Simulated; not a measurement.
# Co2CdTm2, a composed functional: a self-consistent calculation at fixed positions

Program: an electronic-structure code (development build), plane waves with its own PAW datasets. The cell is a known structure type with other elements put in, then strained and with its atoms displaced. It was generated, and needn't be a real material.

## Input

Lengths are in Å, energies in eV and positions fractional. Keys for the starting density, mixing and convergence are left out.

```yaml
crystal:
  lattice:
    - [-2.134592, 2.770758, 4.377233]
    - [4.254896, 0.02333, -0.022162]
    - [2.16496, 2.804953, -4.384251]
  atoms:
    - { symbol: Co, position: [0.755391, 0.550324, 0.759064] }
    - { symbol: Co, position: [0.288752, 0.514908, 0.265048] }
    - { symbol: Cd, position: [0.970387, 0.958025, 0.002568] }
    - { symbol: Tm, position: [0.725353, 0.23253, 0.313787] }
    - { symbol: Tm, position: [0.334951, 0.767447, 0.74031] }
kpoints:
  mp_grid: { grid: [4, 5, 4], shift: [0.5, 0.5, 0.5] }
magnetization:
  spin_polarized: false
scf:
  occupations: { method: fermi_dirac }
  lower_state_search: "off"
hamiltonian:
  pseudopotentials: { kind: paw }
  xc: { exchange: { rpw86: 0.84, slater: 0.16 }, correlation: pbe }
basis:
  ecutwfc: 420
```

## Result

- Free energy: -44368.1286 eV per cell, -8873.6257 eV per atom (its zero depends on the PAW datasets)
- Energy extrapolated to zero smearing: -44367.6660 eV per cell
- Valence electrons: 100
- k-points at the start of the run: 40
- Spin: not polarised

Electrons near each atom are the smooth valence density's integral over a sphere (radii in Å: Co 1.39, Cd 1.40, Tm 1.40). The spheres may overlap, only waves up to 11 Å⁻¹ are summed, and the values aren't ionic charges.

| Atom | Electrons |
|---|---|
| Co 1 | 16.73 |
| Co 2 | 16.46 |
| Cd 3 | 19.10 |
| Tm 4 | 20.87 |
| Tm 5 | 20.89 |

Long-wave Fourier components of the smooth valence density, as its integral over the cell times exp(-iG·r), in electrons:

| h k l | d, Å | Re | Im |
|---|---|---|---|
| 0 0 1 | 4.705 | 7.56 | 1.26 |
| 1 0 0 | 4.695 | 0.60 | 5.99 |
| 1 0 -1 | 4.370 | 13.8 | 2.07 |
| 1 -1 -1 | 3.841 | 4.10 | -5.19 |
| 0 1 0 | 3.810 | -8.54 | 9.73 |
| 0 1 1 | 3.400 | -21.3 | 9.91 |
| 1 -1 0 | 3.365 | -11.8 | 5.40 |
| 1 0 1 | 2.788 | 17.2 | -3.28 |
| 1 -1 -2 | 2.696 | 30.6 | 1.93 |
| 2 -1 -1 | 2.675 | 39.1 | -2.62 |
| 1 1 0 | 2.671 | 36.8 | 0.43 |
| 0 1 -1 | 2.657 | 41.9 | 7.65 |
| 1 0 -2 | 2.584 | 33.7 | 5.71 |
| 2 0 -1 | 2.579 | 29.0 | 0.69 |

This state isn't known to be the ground state.
